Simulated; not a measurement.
# Ir4Zn2Cu2PO2, a composed functional: a self-consistent calculation at fixed positions

Program: an electronic-structure code (development build), plane waves with its own PAW datasets. The cell is a stack of two films. It was generated, and needn't be a real material.

## Input

Lengths are in Å, energies in eV and positions fractional. Keys for the starting density, mixing and convergence are left out.

```yaml
crystal:
  lattice:
    - [3.847034, -0.008606, 0.017791]
    - [1.916064, 3.327205, -0.021538]
    - [0.049275, -0.09733, 10.591253]
  atoms:
    - { symbol: Ir, position: [0.333025, 0.880626, 0.055595], spin: 1.0 }
    - { symbol: Ir, position: [0.67879, 0.197515, 0.389754], spin: 1.0 }
    - { symbol: Ir, position: [0.01953, 0.525343, 0.213427], spin: 1.0 }
    - { symbol: Ir, position: [0.301202, 0.857429, 0.569604], spin: 1.0 }
    - { symbol: Zn, position: [0.66219, 0.19996, 0.13464] }
    - { symbol: Zn, position: [0.921536, 0.54102, 0.489445] }
    - { symbol: Cu, position: [0.391702, 0.795392, 0.277736], spin: 1.0 }
    - { symbol: Cu, position: [0.692498, 0.142894, 0.67734], spin: 1.0 }
    - { symbol: P, position: [0.005697, 0.037239, 0.854659] }
    - { symbol: O, position: [0.392269, 0.397398, 0.932338] }
    - { symbol: O, position: [0.754728, 0.649621, 0.803916] }
kpoints:
  mp_grid: { grid: [5, 5, 2], shift: [0.5, 0.0, 0.5] }
magnetization:
  spin_polarized: true
scf:
  occupations: { method: fermi_dirac }
hamiltonian:
  pseudopotentials: { kind: paw }
  xc: { exchange: r2scan, correlation: pbesol }
basis:
  ecutwfc: 500
```

## Result

- Free energy: -69670.5912 eV per cell, -6333.6901 eV per atom (its zero depends on the PAW datasets)
- Energy extrapolated to zero smearing: -69670.4609 eV per cell
- Valence electrons: 147
- k-points at the start of the run: 25
- Spin: collinear, with every site's spin moment under 0.01 μB

Electrons near each atom are the smooth valence density's integral over a sphere (radii in Å: Ir 1.40, Zn 1.40, Cu 1.40, P 1.39, O 0.95). The spheres may overlap, only waves up to 11 Å⁻¹ are summed, and the values aren't ionic charges.

| Atom | Electrons |
|---|---|
| Ir 1 | 16.29 |
| Ir 2 | 16.29 |
| Ir 3 | 16.59 |
| Ir 4 | 16.23 |
| Zn 5 | 12.67 |
| Zn 6 | 12.46 |
| Cu 7 | 19.93 |
| Cu 8 | 18.89 |
| P 9 | 4.42 |
| O 10 | 5.56 |
| O 11 | 5.51 |

Long-wave Fourier components of the smooth valence density, as its integral over the cell times exp(-iG·r), in electrons:

| h k l | d, Å | Re | Im |
|---|---|---|---|
| 0 0 1 | 10.590 | -13.4 | -24.3 |
| 0 0 2 | 5.295 | -9.31 | -18.3 |
| 0 0 3 | 3.530 | 2.63 | 6.22 |
| 1 0 0 | 3.338 | -18.1 | 6.80 |
| 0 1 0 | 3.331 | 10.9 | 4.40 |
| 1 1 0 | 3.325 | 15.6 | -4.09 |
| 1 0 1 | 3.199 | -17.5 | -9.16 |
| 0 1 -1 | 3.194 | -12.2 | -7.49 |
| 1 1 -1 | 3.174 | 9.01 | -2.98 |
| 1 1 1 | 3.171 | -13.8 | 1.86 |
| 1 0 -1 | 3.168 | 8.74 | -14.8 |
| 0 1 1 | 3.161 | 9.17 | 8.85 |
| 1 0 2 | 2.846 | 2.08 | -9.81 |
| 0 1 -2 | 2.843 | 2.19 | 13.2 |

This state isn't known to be the ground state.
